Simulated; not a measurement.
# Ga5UCo, r2SCAN: a self-consistent calculation at fixed positions

Program: an electronic-structure code (development build), plane waves with its own PAW datasets. The cell matches entry 1527879 of the Crystallography Open Database, at 1.020 times its volume per atom.

## Input

Lengths are in Å, energies in eV and positions fractional. Keys for the starting density, mixing and convergence are left out.

```yaml
crystal:
  lattice:
    - [4.26119218, 0.0, 0.0]
    - [0.0, 4.26119218, 0.0]
    - [0.0, 0.0, 6.76777581]
  atoms:
    - { symbol: Ga, position: [0.0, 0.5, 0.3048], spin: 0.6 }
    - { symbol: Ga, position: [0.5, 0.0, 0.3048], spin: 0.6 }
    - { symbol: Ga, position: [0.0, 0.5, 0.6952], spin: 0.6 }
    - { symbol: Ga, position: [0.5, 0.0, 0.6952], spin: 0.6 }
    - { symbol: U, position: [0.0, 0.0, 0.0], spin: 0.0 }
    - { symbol: Co, position: [0.0, 0.0, 0.5], spin: 3.0 }
    - { symbol: Ga, position: [0.5, 0.5, 0.0], spin: 0.6 }
kpoints:
  mp_grid: { grid: [4, 4, 3], shift: [0.5, 0.5, 0.5] }
magnetization:
  spin_polarized: true
scf:
  occupations: { method: fermi_dirac }
hamiltonian:
  pseudopotentials: { kind: paw }
  xc: r2scan
basis:
  ecutwfc: 500
```

## Result

- Free energy: -38184.4537 eV per cell, -5454.9220 eV per atom (its zero depends on the PAW datasets)
- Valence electrons: 96
- Spin: collinear
- Total spin moment of the cell: about -2.5 μB

Electrons near each atom are the smooth valence density's integral over a sphere (radii in Å: Ga 1.40, U 1.40, Co 1.39). The spheres may overlap, only waves up to 11 Å⁻¹ are summed, and the values aren't ionic charges. The spin moments are the program's own, from other spheres that don't overlap.

| Atom | Electrons | Spin moment, μB |
|---|---|---|
| Ga 1 | 12.18 | 0.00 |
| Ga 2 | 12.18 | 0.00 |
| Ga 3 | 12.18 | 0.00 |
| Ga 4 | 12.18 | 0.00 |
| U 5 | 11.00 | -2.14 |
| Co 6 | 16.96 | -0.01 |
| Ga 7 | 12.07 | -0.05 |

Long-wave Fourier components of the smooth valence density, as the integral over the cell of the density times exp(-iG·r), in electrons:

| h k l | d, Å | Re | Im |
|---|---|---|---|
| 0 0 1 | 6.768 | -8.67 | 0.00 |
| 0 1 0 | 4.261 | 12.6 | 0.00 |
| 1 0 0 | 4.261 | 12.6 | 0.00 |
| 0 1 1 | 3.606 | -16.7 | 0.00 |
| 0 1 -1 | 3.606 | -16.7 | 0.00 |
| 1 0 1 | 3.606 | -16.7 | 0.00 |
| 1 0 -1 | 3.606 | -16.7 | 0.00 |
| 0 0 2 | 3.384 | -0.14 | 0.00 |
| 1 1 0 | 3.013 | -9.26 | 0.00 |
| 1 -1 0 | 3.013 | -9.26 | 0.00 |
| 1 1 1 | 2.753 | 12.9 | 0.00 |
| 1 1 -1 | 2.753 | 12.9 | 0.00 |
| 1 -1 1 | 2.753 | 12.9 | 0.00 |
| 1 -1 -1 | 2.753 | 12.9 | 0.00 |

This state isn't known to be the ground state. An open f shell has many self-consistent states, and a run often ends in a higher one.
